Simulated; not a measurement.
# Ca2Au4Ge4, a composed functional: a self-consistent calculation at fixed positions

Program: an electronic-structure code (development build), plane waves with its own PAW datasets. The cell is a known structure type with other elements put in, at an estimated volume, with no exact symmetry. It was generated, and needn't be a real material.

## Input

Lengths are in Å, energies in eV and positions fractional. Keys for the starting density, mixing and convergence are left out.

```yaml
crystal:
  lattice:
    - [-2.27901753, 6.60375118, 5.02897642]
    - [4.49261197, -0.03831018, 0.02143851]
    - [2.20239717, 2.19870462, -5.05884877]
  atoms:
    - { symbol: Ca, position: [0.99231, 0.982498, 0.993443] }
    - { symbol: Ca, position: [0.499461, 0.02261, 0.458752] }
    - { symbol: Au, position: [0.375131, 0.261017, 0.829565] }
    - { symbol: Au, position: [0.856927, 0.322378, 0.31666] }
    - { symbol: Au, position: [0.13139, 0.798817, 0.585233] }
    - { symbol: Au, position: [0.625985, 0.729248, 0.155357] }
    - { symbol: Ge, position: [0.21369, 0.37606, 0.431945] }
    - { symbol: Ge, position: [0.691631, 0.32906, 0.937751] }
    - { symbol: Ge, position: [0.284057, 0.573367, 0.045658] }
    - { symbol: Ge, position: [0.781758, 0.587658, 0.544695] }
kpoints:
  mp_grid: { grid: [3, 5, 4], shift: [0.0, 0.5, 0.0] }
magnetization:
  spin_polarized: false
scf:
  occupations: { method: fermi_dirac }
  lower_state_search: "off"
hamiltonian:
  pseudopotentials: { kind: paw }
  xc: { exchange: { rpbe: 0.58, rpw86: 0.42 }, correlation: pbe }
basis:
  ecutwfc: 420
```

## Result

- Free energy: -73666.0475 eV per cell, -7366.6047 eV per atom (its zero depends on the PAW datasets)
- Energy extrapolated to zero smearing: -73666.0034 eV per cell
- Valence electrons: 152
- k-points at the start of the run: 31
- Spin: not polarised

Electrons near each atom are the smooth valence density's integral over a sphere (radii in Å: Ca 1.40, Au 1.40, Ge 1.40). The spheres may overlap, only waves up to 11 Å⁻¹ are summed, and the values aren't ionic charges.

| Atom | Electrons |
|---|---|
| Ca 1 | 8.38 |
| Ca 2 | 8.45 |
| Au 3 | 18.06 |
| Au 4 | 18.11 |
| Au 5 | 17.97 |
| Au 6 | 18.13 |
| Ge 7 | 13.41 |
| Ge 8 | 13.41 |
| Ge 9 | 13.10 |
| Ge 10 | 13.40 |

Long-wave Fourier components of the smooth valence density, as its integral over the cell times exp(-iG·r), in electrons:

| h k l | d, Å | Re | Im |
|---|---|---|---|
| 1 0 0 | 8.052 | -3.88 | 0.82 |
| 0 0 1 | 5.373 | -3.30 | -7.94 |
| 1 0 -1 | 5.062 | -41.5 | 7.99 |
| 0 1 0 | 4.121 | -24.1 | -6.38 |
| 1 -1 -1 | 4.091 | -19.1 | 6.47 |
| 1 0 1 | 4.046 | -0.98 | 1.27 |
| 2 0 0 | 4.026 | -29.5 | -3.02 |
| 1 -1 0 | 3.961 | 0.88 | -10.1 |
| 0 1 1 | 3.895 | 4.91 | 2.05 |
| 2 0 -1 | 3.670 | 7.12 | 1.77 |
| 2 -1 -1 | 3.442 | 5.89 | 3.83 |
| 1 1 0 | 3.432 | 1.78 | -0.09 |
| 2 -1 0 | 3.171 | 4.37 | -13.5 |
| 1 1 1 | 3.117 | -0.85 | 12.9 |

This state isn't known to be the ground state.
